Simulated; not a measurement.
# Hg2Sn2Ge, a composed functional: a self-consistent calculation at fixed positions

Program: an electronic-structure code (development build), plane waves with its own PAW datasets. The cell is a crystal's, with a point defect. It was generated, and needn't be a real material.

## Input

Lengths are in Å, energies in eV and positions fractional. Keys for the starting density, mixing and convergence are left out.

```yaml
crystal:
  lattice:
    - [-0.066818, 6.789596, 0.111865]
    - [6.636855, -0.066818, 0.091212]
    - [3.208033, 3.266972, -5.861663]
  atoms:
    - { symbol: Hg, position: [0.120112, 0.103451, 0.77564] }
    - { symbol: Hg, position: [0.894678, 0.858324, 0.214819] }
    - { symbol: Sn, position: [0.336171, 0.332212, 0.315285] }
    - { symbol: Sn, position: [0.648859, 0.659617, 0.665306] }
    - { symbol: Ge, position: [0.220494, 0.80218, 0.441099] }
kpoints:
  mp_grid: { grid: [3, 3, 3], shift: [0.5, 0.0, 0.5] }
magnetization:
  spin_polarized: false
scf:
  occupations: { method: fermi_dirac }
  lower_state_search: "off"
hamiltonian:
  pseudopotentials: { kind: paw }
  xc: { exchange: { slater: 0.3, pbe: 0.7 }, correlation: lyp }
basis:
  ecutwfc: 420
```

## Result

- Free energy: -43542.9407 eV per cell, -8708.5881 eV per atom (its zero depends on the PAW datasets)
- Energy extrapolated to zero smearing: -43542.8487 eV per cell
- Valence electrons: 82
- k-points at the start of the run: 14
- Spin: not polarised

Electrons near each atom are the smooth valence density's integral over a sphere (radii in Å: Hg 1.40, Sn 1.40, Ge 1.40). The spheres may overlap, only waves up to 11 Å⁻¹ are summed, and the values aren't ionic charges.

| Atom | Electrons |
|---|---|
| Hg 1 | 18.58 |
| Hg 2 | 18.60 |
| Sn 3 | 12.04 |
| Sn 4 | 12.02 |
| Ge 5 | 12.38 |

Long-wave Fourier components of the smooth valence density, as its integral over the cell times exp(-iG·r), in electrons:

| h k l | d, Å | Re | Im |
|---|---|---|---|
| 1 0 0 | 5.982 | 15.8 | -14.1 |
| 0 0 1 | 5.959 | -15.6 | -4.97 |
| 0 1 0 | 5.865 | 16.7 | 14.4 |
| 1 0 1 | 5.816 | 9.31 | 8.88 |
| 0 1 1 | 5.731 | 16.3 | -9.17 |
| 1 -1 0 | 4.793 | 43.8 | -10.7 |
| 1 1 1 | 4.696 | 42.2 | 3.59 |
| 1 1 0 | 3.766 | 5.15 | -1.90 |
| 1 -1 -1 | 3.741 | 9.88 | 0.45 |
| 1 -1 1 | 3.729 | 1.11 | 6.99 |
| 1 1 2 | 3.615 | 8.02 | 5.29 |
| 1 0 -1 | 3.478 | 6.08 | 11.0 |
| 0 1 -1 | 3.450 | -3.84 | -9.91 |
| 2 0 1 | 3.393 | 52.5 | 7.90 |

This state isn't known to be the ground state.
